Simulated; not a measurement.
# MgN2Be2TlSe2Co2, r2SCAN: a self-consistent calculation at fixed positions

Program: an electronic-structure code (development build), plane waves with its own PAW datasets. The cell is a stack of two films. It was generated, and needn't be a real material.

## Input

Lengths are in Å, energies in eV and positions fractional. Keys for the starting density, mixing and convergence are left out.

```yaml
crystal:
  lattice:
    - [4.382688, 0.054531, -0.03946]
    - [0.041492, 3.395184, -0.018661]
    - [-0.087835, -0.054591, 9.964715]
  atoms:
    - { symbol: Mg, position: [0.219983, 0.656379, 0.218818], spin: 0.0 }
    - { symbol: "N", position: [0.505401, 0.639577, 0.0322], spin: 0.0 }
    - { symbol: "N", position: [0.932603, 0.136967, 0.129249], spin: 0.0 }
    - { symbol: Be, position: [0.866499, 0.64051, 0.03793], spin: 0.0 }
    - { symbol: Be, position: [0.616435, 0.191437, 0.13514], spin: 0.0 }
    - { symbol: Tl, position: [0.549119, 0.766279, 0.408237], spin: 0.0 }
    - { symbol: Se, position: [0.074355, 0.269391, 0.591356], spin: 0.0 }
    - { symbol: Se, position: [0.581675, 0.727832, 0.864965], spin: 0.0 }
    - { symbol: Co, position: [0.595697, 0.232231, 0.730688], spin: 3.0 }
    - { symbol: Co, position: [0.055822, 0.75629, 0.713808], spin: 3.0 }
kpoints:
  mp_grid: { grid: [4, 5, 2], shift: [0.5, 0.0, 0.0] }
magnetization:
  spin_polarized: true
scf:
  occupations: { method: fermi_dirac }
hamiltonian:
  pseudopotentials: { kind: paw }
  xc: r2scan
basis:
  ecutwfc: 500
```

## Result

- Free energy: -35557.4492 eV per cell, -3555.7449 eV per atom (its zero depends on the PAW datasets)
- Energy extrapolated to zero smearing: -35557.3858 eV per cell
- Valence electrons: 103
- k-points at the start of the run: 20
- Spin: collinear
- Total spin moment of the cell: about 2.3 μB

Electrons near each atom are the smooth valence density's integral over a sphere (radii in Å: Mg 1.40, N 1.02, Be 1.31, Tl 1.40, Se 1.40, Co 1.39). The spheres may overlap, only waves up to 11 Å⁻¹ are summed, and the values aren't ionic charges. The spin moments are the program's own, from other spheres that don't overlap.

| Atom | Electrons | Spin moment, μB |
|---|---|---|
| Mg 1 | 9.30 | 0.00 |
| N 2 | 5.18 | -0.01 |
| N 3 | 5.05 | 0.00 |
| Be 4 | 3.06 | 0.00 |
| Be 5 | 3.48 | 0.00 |
| Tl 6 | 11.32 | -0.01 |
| Se 7 | 15.62 | 0.01 |
| Se 8 | 16.08 | 0.01 |
| Co 9 | 17.03 | 1.24 |
| Co 10 | 17.21 | 1.03 |

Long-wave Fourier components of the smooth valence density, as its integral over the cell times exp(-iG·r), in electrons:

| h k l | d, Å | Re | Im |
|---|---|---|---|
| 0 0 1 | 9.963 | -5.78 | 30.0 |
| 0 0 2 | 4.981 | -23.3 | -11.3 |
| 1 0 0 | 4.381 | -5.79 | 2.00 |
| 1 0 -1 | 4.037 | -3.17 | 6.73 |
| 1 0 1 | 3.985 | -21.2 | 8.57 |
| 0 1 0 | 3.394 | -4.37 | 13.6 |
| 0 0 3 | 3.321 | 2.43 | -11.7 |
| 1 0 -2 | 3.319 | 10.8 | 33.2 |
| 1 0 2 | 3.261 | -15.3 | -28.9 |
| 0 1 -1 | 3.223 | -8.34 | 9.14 |
| 0 1 1 | 3.203 | 3.55 | 13.4 |
| 0 1 -2 | 2.819 | 21.8 | -4.49 |
| 0 1 2 | 2.791 | -22.8 | -4.74 |
| 1 1 0 | 2.716 | 7.95 | -0.67 |

This state isn't known to be the ground state.
